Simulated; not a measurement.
# Te8Ru4, r2SCAN: a self-consistent calculation at fixed positions

Program: an electronic-structure code (development build), plane waves with its own PAW datasets. The cell is disordered. It was generated, and needn't be a real material.

## Input

Lengths are in Å, energies in eV and positions fractional. Keys for the starting density, mixing and convergence are left out.

```yaml
crystal:
  lattice:
    - [5.733065, 1.752444, 0.001086]
    - [0.830652, 6.659123, -0.214013]
    - [-0.040706, 1.450282, 7.445797]
  atoms:
    - { symbol: Te, position: [0.13632, 0.066841, 0.993953] }
    - { symbol: Te, position: [0.111918, 0.295513, 0.283502] }
    - { symbol: Te, position: [0.466675, 0.334445, 0.49222] }
    - { symbol: Te, position: [0.770491, 0.882928, 0.632519] }
    - { symbol: Te, position: [0.280913, 0.803803, 0.715725] }
    - { symbol: Te, position: [0.420079, 0.535187, 0.124201] }
    - { symbol: Te, position: [0.675728, 0.637849, 0.378543] }
    - { symbol: Te, position: [0.156541, 0.851005, 0.350851] }
    - { symbol: Ru, position: [0.017062, 0.375748, 0.665264] }
    - { symbol: Ru, position: [0.843492, 0.606132, 0.978141] }
    - { symbol: Ru, position: [0.637813, 0.258791, 0.851581] }
    - { symbol: Ru, position: [0.656415, 0.0594, 0.221299] }
kpoints:
  mp_grid: { grid: [4, 3, 3], shift: [0.5, 0.5, 0.5] }
magnetization:
  spin_polarized: false
scf:
  occupations: { method: fermi_dirac }
  lower_state_search: "off"
hamiltonian:
  pseudopotentials: { kind: paw }
  xc: r2scan
basis:
  ecutwfc: 500
```

## Result

- Free energy: -79507.3892 eV per cell, -6625.6158 eV per atom (its zero depends on the PAW datasets)
- Energy extrapolated to zero smearing: -79507.1604 eV per cell
- Valence electrons: 192
- k-points at the start of the run: 18
- Spin: not polarised

Electrons near each atom are the smooth valence density's integral over a sphere (radii in Å: Te 1.40, Ru 1.40). The spheres may overlap, only waves up to 11 Å⁻¹ are summed, and the values aren't ionic charges.

| Atom | Electrons |
|---|---|
| Te 1 | 14.11 |
| Te 2 | 14.23 |
| Te 3 | 14.24 |
| Te 4 | 14.10 |
| Te 5 | 14.08 |
| Te 6 | 14.20 |
| Te 7 | 14.27 |
| Te 8 | 14.28 |
| Ru 9 | 14.84 |
| Ru 10 | 14.75 |
| Ru 11 | 14.77 |
| Ru 12 | 14.90 |

Long-wave Fourier components of the smooth valence density, as its integral over the cell times exp(-iG·r), in electrons:

| h k l | d, Å | Re | Im |
|---|---|---|---|
| 0 0 1 | 7.490 | -6.00 | -9.17 |
| 0 1 0 | 6.060 | -6.37 | -4.25 |
| 1 0 0 | 5.472 | -0.56 | 4.80 |
| 1 1 0 | 5.259 | 5.90 | -3.55 |
| 0 1 1 | 5.100 | -0.27 | -5.46 |
| 1 1 1 | 4.560 | 8.08 | -8.77 |
| 1 0 -1 | 4.450 | 11.3 | -6.53 |
| 0 1 -1 | 4.399 | 1.13 | -8.14 |
| 1 0 1 | 4.388 | -2.97 | 10.6 |
| 1 1 -1 | 4.087 | 6.41 | -9.82 |
| 0 0 2 | 3.745 | -10.5 | 1.36 |
| 1 -1 0 | 3.428 | 9.90 | -6.21 |
| 0 1 2 | 3.424 | -9.74 | 0.65 |
| 1 2 0 | 3.272 | 24.6 | 19.5 |

This state isn't known to be the ground state.
